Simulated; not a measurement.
# O3LaV, r2SCAN: a self-consistent calculation at fixed positions

Program: an electronic-structure code (development build), plane waves with its own PAW datasets. The cell is strained, with displaced atoms. It was generated, and needn't be a real material.

## Input

Lengths are in Å, energies in eV and positions fractional. Keys for the starting density, mixing and convergence are left out.

```yaml
crystal:
  lattice:
    - [3.895884, -0.025285, -0.025279]
    - [-0.025285, 3.971984, 0.029005]
    - [-0.025279, 0.029005, 3.944566]
  atoms:
    - { symbol: O, position: [0.512968, 0.504179, 0.999307] }
    - { symbol: O, position: [0.008037, 0.492741, 0.493812] }
    - { symbol: O, position: [0.495003, 0.994735, 0.49975] }
    - { symbol: La, position: [0.002849, 0.991113, 0.001614] }
    - { symbol: V, position: [0.498044, 0.507368, 0.49814] }
kpoints:
  mp_grid: { grid: [5, 5, 5], shift: [0.0, 0.0, 0.0] }
magnetization:
  spin_polarized: false
scf:
  occupations: { method: cold, width: 0.0158 }
  lower_state_search: "off"
hamiltonian:
  pseudopotentials: { kind: paw }
  xc: r2scan
basis:
  ecutwfc: 500
```

## Result

- Free energy: -10895.2786 eV per cell, -2179.0557 eV per atom (its zero depends on the PAW datasets)
- Energy extrapolated to zero smearing: -10895.2784 eV per cell
- Valence electrons: 42
- k-points at the start of the run: 63
- Spin: not polarised

Electrons near each atom are the smooth valence density's integral over a sphere (radii in Å: O 0.95, La 1.40, V 1.40). The spheres may overlap, only waves up to 11 Å⁻¹ are summed, and the values aren't ionic charges.

| Atom | Electrons |
|---|---|
| O 1 | 5.75 |
| O 2 | 5.76 |
| O 3 | 5.74 |
| La 4 | 8.07 |
| V 5 | 13.22 |

Long-wave Fourier components of the smooth valence density, as the integral over the cell of the density times exp(-iG·r), in electrons:

| h k l | d, Å | Re | Im |
|---|---|---|---|
| 0 1 0 | 3.971 | -9.09 | 0.86 |
| 0 0 1 | 3.944 | -9.09 | -0.36 |
| 1 0 0 | 3.895 | -9.09 | -0.23 |
| 0 1 1 | 2.819 | 7.10 | 0.20 |
| 1 -1 0 | 2.799 | 7.04 | 0.39 |
| 1 0 -1 | 2.789 | 7.05 | 0.87 |
| 0 1 -1 | 2.778 | 6.96 | -0.20 |
| 1 1 0 | 2.763 | 6.90 | -0.85 |
| 1 0 1 | 2.754 | 6.90 | 0.61 |
| 1 -1 -1 | 2.304 | 6.51 | -1.18 |
| 1 1 1 | 2.264 | 6.31 | 0.20 |
| 1 1 -1 | 2.262 | 6.30 | 0.07 |
| 1 -1 1 | 2.262 | 6.33 | -1.03 |
| 0 2 0 | 1.986 | 15.9 | -0.06 |

This state isn't known to be the ground state.
